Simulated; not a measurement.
# O14Li3CaBe4La2, r2SCAN: a self-consistent calculation at fixed positions

Program: an electronic-structure code (development build), plane waves with its own PAW datasets. The cell is a crystal's, with a point defect. It was generated, and needn't be a real material.

## Input

Lengths are in Å, energies in eV and positions fractional. Keys for the starting density, mixing and convergence are left out.

```yaml
crystal:
  lattice:
    - [-0.042572, 7.682995, -0.179501]
    - [3.923326, -0.021286, -0.05131]
    - [2.097079, -1.713143, -9.234639]
  atoms:
    - { symbol: O, position: [0.872797, 0.272383, 0.42733] }
    - { symbol: O, position: [0.335059, 0.285705, 0.421112] }
    - { symbol: O, position: [0.669093, 0.743176, 0.575611] }
    - { symbol: O, position: [0.14313, 0.683025, 0.569333] }
    - { symbol: O, position: [0.27834, 0.442707, 0.003607] }
    - { symbol: O, position: [0.766778, 0.520005, 0.0026] }
    - { symbol: Li, position: [0.602355, 0.217028, 0.491937] }
    - { symbol: Li, position: [0.116031, 0.28123, 0.498423] }
    - { symbol: Li, position: [0.885886, 0.742662, 0.510288] }
    - { symbol: Ca, position: [0.364895, 0.777065, 0.493171] }
    - { symbol: O, position: [0.199002, 0.059782, 0.795933] }
    - { symbol: O, position: [0.702394, 0.093241, 0.798384] }
    - { symbol: O, position: [0.940423, 0.625292, 0.814531] }
    - { symbol: O, position: [0.436896, 0.608042, 0.802793] }
    - { symbol: O, position: [0.284665, 0.86189, 0.199586] }
    - { symbol: O, position: [0.787681, 0.93419, 0.187643] }
    - { symbol: O, position: [0.574499, 0.400172, 0.190245] }
    - { symbol: O, position: [0.051377, 0.367459, 0.18891] }
    - { symbol: Be, position: [0.28899, 0.388236, 0.23984] }
    - { symbol: Be, position: [0.813157, 0.347675, 0.200382] }
    - { symbol: Be, position: [0.195272, 0.561544, 0.767952] }
    - { symbol: Be, position: [0.711669, 0.614353, 0.779056] }
    - { symbol: La, position: [0.992176, 0.001624, 0.994965] }
    - { symbol: La, position: [0.549104, 0.970923, 0.992503] }
kpoints:
  mp_grid: { grid: [3, 5, 2], shift: [0.0, 0.0, 0.0] }
magnetization:
  spin_polarized: false
scf:
  occupations: { method: fermi_dirac }
  lower_state_search: "off"
hamiltonian:
  pseudopotentials: { kind: paw }
  xc: r2scan
basis:
  ecutwfc: 500
```

## Result

- Free energy: -23301.6527 eV per cell, -970.9022 eV per atom (its zero depends on the PAW datasets)
- Energy extrapolated to zero smearing: -23301.2314 eV per cell
- Valence electrons: 133
- k-points at the start of the run: 16
- Spin: not polarised

Electrons near each atom are the smooth valence density's integral over a sphere (radii in Å: O 0.95, Li 1.40, Ca 1.40, Be 1.31, La 1.40). The spheres may overlap, only waves up to 11 Å⁻¹ are summed, and the values aren't ionic charges.

| Atom | Electrons |
|---|---|
| O 1 | 5.44 |
| O 2 | 5.81 |
| O 3 | 5.57 |
| O 4 | 5.69 |
| O 5 | 5.39 |
| O 6 | 5.64 |
| Li 7 | 3.15 |
| Li 8 | 3.78 |
| Li 9 | 3.45 |
| Ca 10 | 9.23 |
| O 11 | 5.45 |
| O 12 | 5.58 |
| O 13 | 5.55 |
| O 14 | 5.48 |
| O 15 | 5.47 |
| O 16 | 5.60 |
| O 17 | 5.45 |
| O 18 | 5.55 |
| Be 19 | 2.60 |
| Be 20 | 2.91 |
| Be 21 | 2.16 |
| Be 22 | 2.38 |
| La 23 | 8.11 |
| La 24 | 8.20 |

Long-wave Fourier components of the smooth valence density, as its integral over the cell times exp(-iG·r), in electrons:

| h k l | d, Å | Re | Im |
|---|---|---|---|
| 0 0 1 | 9.244 | 9.53 | 0.23 |
| 1 0 0 | 7.588 | -1.09 | -1.45 |
| 1 0 -1 | 6.382 | 3.69 | 9.60 |
| 1 0 1 | 5.456 | 1.70 | 8.77 |
| 0 0 2 | 4.622 | 14.9 | 0.22 |
| 1 0 -2 | 4.259 | -4.58 | -0.70 |
| 0 1 1 | 3.858 | -9.56 | -2.96 |
| 0 1 0 | 3.816 | -2.01 | 5.20 |
| 2 0 0 | 3.794 | -11.3 | 3.61 |
| 2 0 -1 | 3.723 | -1.75 | -5.69 |
| 1 0 2 | 3.695 | 0.95 | -2.35 |
| 1 -1 -1 | 3.495 | 4.52 | -2.82 |
| 1 1 0 | 3.446 | 1.00 | -0.77 |
| 1 1 1 | 3.386 | -2.71 | 0.29 |

This state isn't known to be the ground state.
